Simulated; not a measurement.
# Zn12Sc, a composed functional: a self-consistent calculation at fixed positions

Program: an electronic-structure code (development build), plane waves with its own PAW datasets. The cell is strained, with displaced atoms. It was generated, and needn't be a real material.

## Input

Lengths are in Å, energies in eV and positions fractional. Keys for the starting density, mixing and convergence are left out.

```yaml
crystal:
  lattice:
    - [0.01765, -0.036394, 5.211237]
    - [4.4952, -4.406869, 2.651955]
    - [4.505665, 4.434984, -2.62169]
  atoms:
    - { symbol: Zn, position: [0.524183, 0.002573, 0.524922] }
    - { symbol: Zn, position: [0.48662, 0.527696, 0.993245] }
    - { symbol: Zn, position: [0.977818, 0.960161, 0.468705] }
    - { symbol: Zn, position: [0.985195, 0.520107, 0.982687] }
    - { symbol: Sc, position: [0.960749, 0.056929, 0.005701] }
    - { symbol: Zn, position: [0.056182, 0.378822, 0.390412] }
    - { symbol: Zn, position: [0.379303, 0.609478, 0.354155] }
    - { symbol: Zn, position: [0.025909, 0.596058, 0.616475] }
    - { symbol: Zn, position: [0.674925, 0.358482, 0.710814] }
    - { symbol: Zn, position: [0.531036, 0.797488, 0.818542] }
    - { symbol: Zn, position: [0.275397, 0.218763, 0.750416] }
    - { symbol: Zn, position: [0.504908, 0.194287, 0.212646] }
    - { symbol: Zn, position: [0.698675, 0.820581, 0.228571] }
kpoints:
  mp_grid: { grid: [4, 3, 3], shift: [0.0, 0.0, 0.5] }
magnetization:
  spin_polarized: false
scf:
  occupations: { method: fermi_dirac, width: 0.0863 }
  lower_state_search: "off"
hamiltonian:
  pseudopotentials: { kind: paw }
  xc:
    exchange: { pbe: { weight: 1.0, kappa: 0.912, mu: 0.2742 } }
    correlation: pbesol
basis:
  ecutwfc: 420
```

## Result

- Free energy: -42349.5261 eV per cell, -3257.6559 eV per atom (its zero depends on the PAW datasets)
- Energy extrapolated to zero smearing: -42349.4747 eV per cell
- Valence electrons: 155
- k-points at the start of the run: 19
- Spin: not polarised

Electrons near each atom are the smooth valence density's integral over a sphere (radii in Å: Zn 1.40, Sc 1.40). The spheres may overlap, only waves up to 11 Å⁻¹ are summed, and the values aren't ionic charges.

| Atom | Electrons |
|---|---|
| Zn 1 | 11.46 |
| Zn 2 | 11.44 |
| Zn 3 | 11.57 |
| Zn 4 | 11.48 |
| Sc 5 | 9.42 |
| Zn 6 | 11.63 |
| Zn 7 | 11.18 |
| Zn 8 | 11.68 |
| Zn 9 | 11.42 |
| Zn 10 | 11.42 |
| Zn 11 | 11.46 |
| Zn 12 | 11.38 |
| Zn 13 | 11.64 |

Long-wave Fourier components of the smooth valence density, as its integral over the cell times exp(-iG·r), in electrons:

| h k l | d, Å | Re | Im |
|---|---|---|---|
| 0 0 1 | 6.314 | -7.56 | 2.57 |
| 0 1 0 | 6.274 | -9.69 | -1.09 |
| 1 1 0 | 4.523 | -17.0 | 7.16 |
| 1 1 -1 | 4.512 | -5.94 | -7.11 |
| 0 1 1 | 4.500 | -5.32 | -6.05 |
| 1 0 -1 | 4.496 | -10.7 | 6.07 |
| 1 0 0 | 4.457 | -9.18 | 3.87 |
| 0 1 -1 | 4.402 | -16.4 | 5.90 |
| 1 2 0 | 3.191 | 1.98 | 4.13 |
| 1 0 -2 | 3.182 | 19.0 | -2.75 |
| 1 1 1 | 3.181 | 19.9 | -11.6 |
| 1 1 -2 | 3.170 | -0.84 | -5.72 |
| 1 2 -1 | 3.169 | -2.83 | -9.94 |
| 0 0 2 | 3.157 | 2.18 | 7.42 |

This state isn't known to be the ground state.
